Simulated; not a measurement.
# Cu4OsSi2S6, PBE: a self-consistent calculation at fixed positions

Program: an electronic-structure code (development build), plane waves with its own PAW datasets. The cell is a crystal's, with a point defect. It was generated, and needn't be a real material.

## Input

Lengths are in Å, energies in eV and positions fractional. Keys for the starting density, mixing and convergence are left out.

```yaml
crystal:
  lattice:
    - [0.108697, 5.403293, 0.041477]
    - [5.678863, -2.583488, -0.02487]
    - [1.234571, -0.037679, -8.030688]
  atoms:
    - { symbol: Cu, position: [0.717215, 0.414276, 0.869987], spin: 1.0 }
    - { symbol: Cu, position: [0.291674, 0.602098, 0.133776], spin: 1.0 }
    - { symbol: Os, position: [0.979041, 0.980321, 0.025525], spin: 2.0 }
    - { symbol: Cu, position: [0.218119, 0.352984, 0.540525], spin: 1.0 }
    - { symbol: Cu, position: [0.84291, 0.690353, 0.45174], spin: 1.0 }
    - { symbol: Si, position: [0.362627, 0.792253, 0.655731] }
    - { symbol: Si, position: [0.589656, 0.170638, 0.286163] }
    - { symbol: S, position: [0.056835, 0.579284, 0.64959] }
    - { symbol: S, position: [0.509727, 0.45542, 0.375089] }
    - { symbol: S, position: [0.338456, 0.064546, 0.7797] }
    - { symbol: S, position: [0.6012, 0.722585, 0.924349] }
    - { symbol: S, position: [0.876285, 0.25792, 0.102092] }
    - { symbol: S, position: [0.781335, 0.030832, 0.547218] }
kpoints:
  mp_grid: { grid: [4, 3, 3], shift: [0.0, 0.5, 0.5] }
magnetization:
  spin_polarized: true
scf:
  occupations: { method: gaussian, width: 0.2442 }
hamiltonian:
  pseudopotentials: { kind: paw }
  xc: pbe
total_charge: -1
basis:
  ecutwfc: 420
```

## Result

- Free energy: -44554.0851 eV per cell, -3427.2373 eV per atom (its zero depends on the PAW datasets)
- Energy extrapolated to zero smearing: -44553.9914 eV per cell
- Valence electrons: 137
- k-points at the start of the run: 19
- Spin: collinear
- Total spin moment of the cell: about 0.4 μB

Electrons near each atom are the smooth valence density's integral over a sphere (radii in Å: Cu 1.40, Os 1.40, Si 1.40, S 1.32). The spheres may overlap, only waves up to 11 Å⁻¹ are summed, and the values aren't ionic charges. The spin moments are the program's own, from other spheres that don't overlap.

| Atom | Electrons | Spin moment, μB |
|---|---|---|
| Cu 1 | 18.54 | 0.01 |
| Cu 2 | 18.40 | 0.01 |
| Os 3 | 14.81 | 0.20 |
| Cu 4 | 19.12 | 0.00 |
| Cu 5 | 18.95 | 0.01 |
| Si 6 | 4.67 | 0.00 |
| Si 7 | 3.59 | 0.00 |
| S 8 | 6.16 | 0.00 |
| S 9 | 6.14 | 0.00 |
| S 10 | 5.45 | 0.01 |
| S 11 | 5.54 | 0.01 |
| S 12 | 5.86 | 0.00 |
| S 13 | 5.41 | 0.01 |

Long-wave Fourier components of the smooth valence density, as its integral over the cell times exp(-iG·r), in electrons:

| h k l | d, Å | Re | Im |
|---|---|---|---|
| 0 0 1 | 8.029 | -0.42 | 2.60 |
| 0 1 0 | 5.662 | -31.0 | 3.84 |
| 0 1 1 | 5.002 | 22.9 | 1.19 |
| 1 0 0 | 4.957 | 11.7 | 3.89 |
| 1 -1 0 | 4.795 | 16.7 | 2.38 |
| 0 1 -1 | 4.326 | -4.44 | -0.82 |
| 1 0 1 | 4.321 | -13.9 | 4.15 |
| 1 -1 -1 | 4.267 | -30.8 | 6.21 |
| 1 0 -1 | 4.122 | 3.47 | 7.26 |
| 0 0 2 | 4.014 | 34.7 | -4.21 |
| 1 -1 1 | 3.981 | 1.66 | -2.67 |
| 0 1 2 | 3.541 | 0.72 | -0.84 |
| 1 -1 -2 | 3.205 | -15.5 | -0.87 |
| 1 0 2 | 3.203 | -21.6 | -3.16 |

This state isn't known to be the ground state.
